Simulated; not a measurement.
# Cd2In4Te8, PBE: a self-consistent calculation at fixed positions

Program: an electronic-structure code (development build), plane waves with its own PAW datasets. The cell is a slab in vacuum. It was generated, and needn't be a real material.

## Input

Lengths are in Å, energies in eV and positions fractional. Keys for the starting density, mixing and convergence are left out.

```yaml
crystal:
  lattice:
    - [7.704193, 0.0, 0.0]
    - [3.098095, 6.020599, 0.0]
    - [0.0, 0.0, 21.740159]
  atoms:
    - { symbol: Cd, position: [0.180934, 0.900022, 0.122672] }
    - { symbol: Cd, position: [0.539543, 0.707728, 0.363816] }
    - { symbol: In, position: [0.337796, 0.33706, 0.241534] }
    - { symbol: In, position: [0.70986, 0.174555, 0.488688] }
    - { symbol: In, position: [0.686902, 0.638434, 0.172295] }
    - { symbol: In, position: [0.111203, 0.4169, 0.413561] }
    - { symbol: Te, position: [0.006983, 0.196627, 0.208665] }
    - { symbol: Te, position: [0.414771, 0.993964, 0.45045] }
    - { symbol: Te, position: [0.450336, 0.486717, 0.14437] }
    - { symbol: Te, position: [0.83795, 0.323368, 0.377218] }
    - { symbol: Te, position: [0.857866, 0.802399, 0.078905] }
    - { symbol: Te, position: [0.218391, 0.61833, 0.339399] }
    - { symbol: Te, position: [0.264276, 0.090671, 0.014909] }
    - { symbol: Te, position: [0.659511, 0.948864, 0.255068] }
kpoints:
  mp_grid: { grid: [3, 3, 1], shift: [0.5, 0.0, 0.0] }
magnetization:
  spin_polarized: false
scf:
  occupations: { method: fermi_dirac }
  lower_state_search: "off"
hamiltonian:
  pseudopotentials: { kind: paw }
  xc: pbe
basis:
  ecutwfc: 420
```

## Result

- Free energy: -94738.0166 eV per cell, -6767.0012 eV per atom (its zero depends on the PAW datasets)
- Energy extrapolated to zero smearing: -94737.8596 eV per cell
- Valence electrons: 220
- k-points at the start of the run: 5
- Spin: not polarised

Electrons near each atom are the smooth valence density's integral over a sphere (radii in Å: Cd 1.40, In 1.40, Te 1.40). The spheres may overlap, only waves up to 11 Å⁻¹ are summed, and the values aren't ionic charges.

| Atom | Electrons |
|---|---|
| Cd 1 | 18.82 |
| Cd 2 | 18.86 |
| In 3 | 11.51 |
| In 4 | 11.29 |
| In 5 | 11.53 |
| In 6 | 11.60 |
| Te 7 | 14.09 |
| Te 8 | 14.18 |
| Te 9 | 14.27 |
| Te 10 | 14.23 |
| Te 11 | 13.96 |
| Te 12 | 14.26 |
| Te 13 | 13.89 |
| Te 14 | 14.15 |

Long-wave Fourier components of the smooth valence density, as its integral over the cell times exp(-iG·r), in electrons:

| h k l | d, Å | Re | Im |
|---|---|---|---|
| 0 0 1 | 21.740 | -7.57 | -142 |
| 0 0 2 | 10.870 | -5.91 | 1.89 |
| 0 0 3 | 7.247 | -12.2 | -48.3 |
| 1 0 0 | 6.850 | -15.8 | -12.7 |
| 1 0 1 | 6.534 | 11.8 | -6.89 |
| 1 0 -1 | 6.534 | 22.2 | -26.9 |
| 1 1 0 | 6.119 | -3.92 | -23.3 |
| 0 1 0 | 6.021 | 10.1 | 4.63 |
| 1 1 1 | 5.890 | -7.01 | -2.12 |
| 1 1 -1 | 5.890 | 18.3 | 3.77 |
| 0 1 1 | 5.802 | 27.5 | 25.8 |
| 0 1 -1 | 5.802 | 6.51 | 8.64 |
| 1 0 2 | 5.795 | 0.74 | -19.5 |
| 1 0 -2 | 5.795 | 5.82 | 4.93 |

This state isn't known to be the ground state.
